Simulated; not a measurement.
# Sn4Al2, PBE: a self-consistent calculation at fixed positions

Program: an electronic-structure code (development build), plane waves with its own PAW datasets. The cell is a known structure type with other elements put in, then strained and with its atoms displaced. It was generated, and needn't be a real material.

## Input

Lengths are in Å, energies in eV and positions fractional. Keys for the starting density, mixing and convergence are left out.

```yaml
crystal:
  lattice:
    - [-3.226228, 3.250934, 2.837915]
    - [3.258285, -3.27115, 2.896578]
    - [3.153859, 3.198781, -2.860602]
  atoms:
    - { symbol: Sn, position: [0.702016, 0.219871, 0.864637] }
    - { symbol: Sn, position: [0.19324, 0.363156, 0.494303] }
    - { symbol: Sn, position: [0.320514, 0.850313, 0.185167] }
    - { symbol: Sn, position: [0.80143, 0.640052, 0.482092] }
    - { symbol: Al, position: [0.377925, 0.295333, 0.053786] }
    - { symbol: Al, position: [0.837821, 0.744661, 0.056877] }
kpoints:
  mp_grid: { grid: [4, 4, 4], shift: [0.5, 0.0, 0.5] }
magnetization:
  spin_polarized: false
scf:
  occupations: { method: fermi_dirac }
  lower_state_search: "off"
hamiltonian:
  pseudopotentials: { kind: paw }
  xc: pbe
basis:
  ecutwfc: 420
```

## Result

- Free energy: -25165.3855 eV per cell, -4194.2309 eV per atom (its zero depends on the PAW datasets)
- Energy extrapolated to zero smearing: -25165.3332 eV per cell
- Valence electrons: 62
- k-points at the start of the run: 32
- Spin: not polarised

Electrons near each atom are the smooth valence density's integral over a sphere (radii in Å: Sn 1.40, Al 1.40). The spheres may overlap, only waves up to 11 Å⁻¹ are summed, and the values aren't ionic charges.

| Atom | Electrons |
|---|---|
| Sn 1 | 12.52 |
| Sn 2 | 12.30 |
| Sn 3 | 12.51 |
| Sn 4 | 12.61 |
| Al 5 | 2.80 |
| Al 6 | 2.75 |

Long-wave Fourier components of the smooth valence density, as its integral over the cell times exp(-iG·r), in electrons:

| h k l | d, Å | Re | Im |
|---|---|---|---|
| 1 -1 0 | 4.598 | -7.82 | -4.58 |
| 0 0 1 | 4.496 | -7.20 | -4.39 |
| 0 1 -1 | 4.300 | 0.59 | -0.46 |
| 0 1 0 | 4.298 | -5.80 | -1.61 |
| 1 0 0 | 4.271 | -0.91 | 0.91 |
| 1 0 -1 | 4.250 | 4.23 | 1.60 |
| 1 -1 1 | 3.224 | -18.3 | -2.08 |
| 1 -1 -1 | 3.205 | -15.0 | -2.52 |
| 1 1 -1 | 2.867 | 29.2 | -2.66 |
| 1 -2 1 | 2.604 | 21.4 | 3.30 |
| 1 -2 0 | 2.599 | -19.9 | -2.62 |
| 2 -1 0 | 2.581 | 18.4 | 1.03 |
| 2 -1 -1 | 2.572 | -22.4 | -1.60 |
| 0 1 -2 | 2.557 | -22.0 | -0.04 |

This state isn't known to be the ground state.
